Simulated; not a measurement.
# O4Pd4, PBE: a self-consistent calculation at fixed positions

Program: an electronic-structure code (development build), plane waves with its own PAW datasets. The cell is a slab in vacuum. It was generated, and needn't be a real material.

## Input

Lengths are in Å, energies in eV and positions fractional. Keys for the starting density, mixing and convergence are left out.

```yaml
crystal:
  lattice:
    - [3.036248, 0.0, 0.0]
    - [-0.171542, -5.53341, 0.0]
    - [0.0, 0.0, 13.268378]
  atoms:
    - { symbol: O, position: [0.01958, 0.236334, 0.180914] }
    - { symbol: O, position: [0.044512, 0.234185, 0.408813] }
    - { symbol: O, position: [0.107166, 0.768472, 0.177374] }
    - { symbol: O, position: [0.151651, 0.773241, 0.419244] }
    - { symbol: Pd, position: [0.415315, 0.995674, 0.171164] }
    - { symbol: Pd, position: [0.50694, 0.037937, 0.395459] }
    - { symbol: Pd, position: [0.110008, 0.502453, 0.063727] }
    - { symbol: Pd, position: [0.077617, 0.516992, 0.285892] }
kpoints:
  mp_grid: { grid: [6, 3, 1], shift: [0.0, 0.5, 0.0] }
magnetization:
  spin_polarized: false
scf:
  occupations: { method: fermi_dirac }
  lower_state_search: "off"
hamiltonian:
  pseudopotentials: { kind: paw }
  xc: pbe
basis:
  ecutwfc: 420
```

## Result

- Free energy: -30147.0980 eV per cell, -3768.3873 eV per atom (its zero depends on the PAW datasets)
- Energy extrapolated to zero smearing: -30146.9801 eV per cell
- Valence electrons: 96
- k-points at the start of the run: 10
- Spin: not polarised

Electrons near each atom are the smooth valence density's integral over a sphere (radii in Å: O 0.95, Pd 1.40). The spheres may overlap, only waves up to 11 Å⁻¹ are summed, and the values aren't ionic charges.

| Atom | Electrons |
|---|---|
| O 1 | 5.69 |
| O 2 | 5.67 |
| O 3 | 6.09 |
| O 4 | 5.53 |
| Pd 5 | 18.76 |
| Pd 6 | 18.01 |
| Pd 7 | 17.08 |
| Pd 8 | 17.22 |

Long-wave Fourier components of the smooth valence density, as the integral over the cell of the density times exp(-iG·r), in electrons:

| h k l | d, Å | Re | Im |
|---|---|---|---|
| 0 0 1 | 13.268 | 1.54 | -66.7 |
| 0 0 2 | 6.634 | -9.77 | -1.38 |
| 0 1 0 | 5.533 | 1.84 | -1.38 |
| 0 1 1 | 5.107 | -16.3 | -0.48 |
| 0 1 -1 | 5.107 | -15.2 | 6.01 |
| 0 0 3 | 4.423 | -4.08 | -22.2 |
| 0 1 2 | 4.249 | 1.86 | 4.44 |
| 0 1 -2 | 4.249 | -5.06 | -7.31 |
| 0 1 3 | 3.455 | -24.5 | -10.6 |
| 0 1 -3 | 3.455 | -17.9 | 7.49 |
| 0 0 4 | 3.317 | -15.2 | 11.6 |
| 1 0 0 | 3.035 | 12.2 | -26.4 |
| 1 0 1 | 2.958 | -10.4 | -14.0 |
| 1 0 -1 | 2.958 | 25.9 | 2.10 |

This state isn't known to be the ground state.
